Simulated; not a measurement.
# IrCd2Na3O6F, a composed functional: a self-consistent calculation at fixed positions

Program: an electronic-structure code (development build), plane waves with its own PAW datasets. The cell is a crystal's, with a point defect. It was generated, and needn't be a real material.

## Input

Lengths are in Å, energies in eV and positions fractional. Keys for the starting density, mixing and convergence are left out.

```yaml
crystal:
  lattice:
    - [2.875357, 4.855746, 0.084329]
    - [2.85732, -4.845305, -0.225143]
    - [2.097945, -0.165586, -5.638179]
  atoms:
    - { symbol: Ir, position: [0.972758, 0.961834, 0.003458] }
    - { symbol: Cd, position: [0.702068, 0.346774, 0.006105] }
    - { symbol: Cd, position: [0.322621, 0.690877, 0.990073] }
    - { symbol: Na, position: [0.491047, 0.49364, 0.485622] }
    - { symbol: Na, position: [0.820663, 0.154946, 0.530542] }
    - { symbol: Na, position: [0.181116, 0.853409, 0.479097] }
    - { symbol: O, position: [0.652363, 0.943269, 0.233628] }
    - { symbol: O, position: [0.075691, 0.366837, 0.769093] }
    - { symbol: O, position: [0.33892, 0.0105, 0.792295] }
    - { symbol: O, position: [0.926083, 0.650539, 0.21445] }
    - { symbol: O, position: [0.790217, 0.800156, 0.791907] }
    - { symbol: O, position: [0.235918, 0.210187, 0.191244] }
    - { symbol: F, position: [0.958463, 0.473994, 0.17109] }
kpoints:
  mp_grid: { grid: [4, 4, 3], shift: [0.0, 0.0, 0.0] }
magnetization:
  spin_polarized: false
scf:
  occupations: { method: fermi_dirac }
  lower_state_search: "off"
hamiltonian:
  pseudopotentials: { kind: paw }
  xc:
    exchange: { pbe: { weight: 1.0, kappa: 0.91, mu: 0.2427 } }
    correlation: pbe
basis:
  ecutwfc: 420
```

## Result

- Free energy: -37207.3731 eV per cell, -2862.1056 eV per atom (its zero depends on the PAW datasets)
- Energy extrapolated to zero smearing: -37207.2797 eV per cell
- Valence electrons: 127
- k-points at the start of the run: 26
- Spin: not polarised

Electrons near each atom are the smooth valence density's integral over a sphere (radii in Å: Ir 1.40, Cd 1.40, Na 1.40, O 0.95, F 0.96). The spheres may overlap, only waves up to 11 Å⁻¹ are summed, and the values aren't ionic charges.

| Atom | Electrons |
|---|---|
| Ir 1 | 16.78 |
| Cd 2 | 19.22 |
| Cd 3 | 19.63 |
| Na 4 | 8.40 |
| Na 5 | 8.55 |
| Na 6 | 8.47 |
| O 7 | 5.64 |
| O 8 | 5.62 |
| O 9 | 5.73 |
| O 10 | 6.66 |
| O 11 | 5.71 |
| O 12 | 5.59 |
| F 13 | 7.62 |

Long-wave Fourier components of the smooth valence density, as its integral over the cell times exp(-iG·r), in electrons:

| h k l | d, Å | Re | Im |
|---|---|---|---|
| 0 0 1 | 5.577 | 35.8 | -5.37 |
| 1 -1 0 | 4.844 | -9.47 | -2.33 |
| 1 0 0 | 4.716 | 10.9 | 3.75 |
| 0 1 0 | 4.615 | -0.48 | 5.02 |
| 0 1 1 | 4.397 | -4.83 | 10.4 |
| 1 0 1 | 4.290 | 9.61 | 0.01 |
| 1 -1 -1 | 3.775 | -3.82 | -5.31 |
| 1 -1 1 | 3.549 | -13.9 | -1.04 |
| 1 0 -1 | 3.164 | 0.63 | 5.70 |
| 0 1 -1 | 3.064 | -5.47 | -1.11 |
| 0 1 2 | 2.877 | -12.8 | 6.16 |
| 1 1 1 | 2.849 | 11.2 | 2.19 |
| 1 0 2 | 2.795 | -2.01 | -6.91 |
| 2 -1 0 | 2.793 | 7.02 | -1.77 |

This state isn't known to be the ground state.
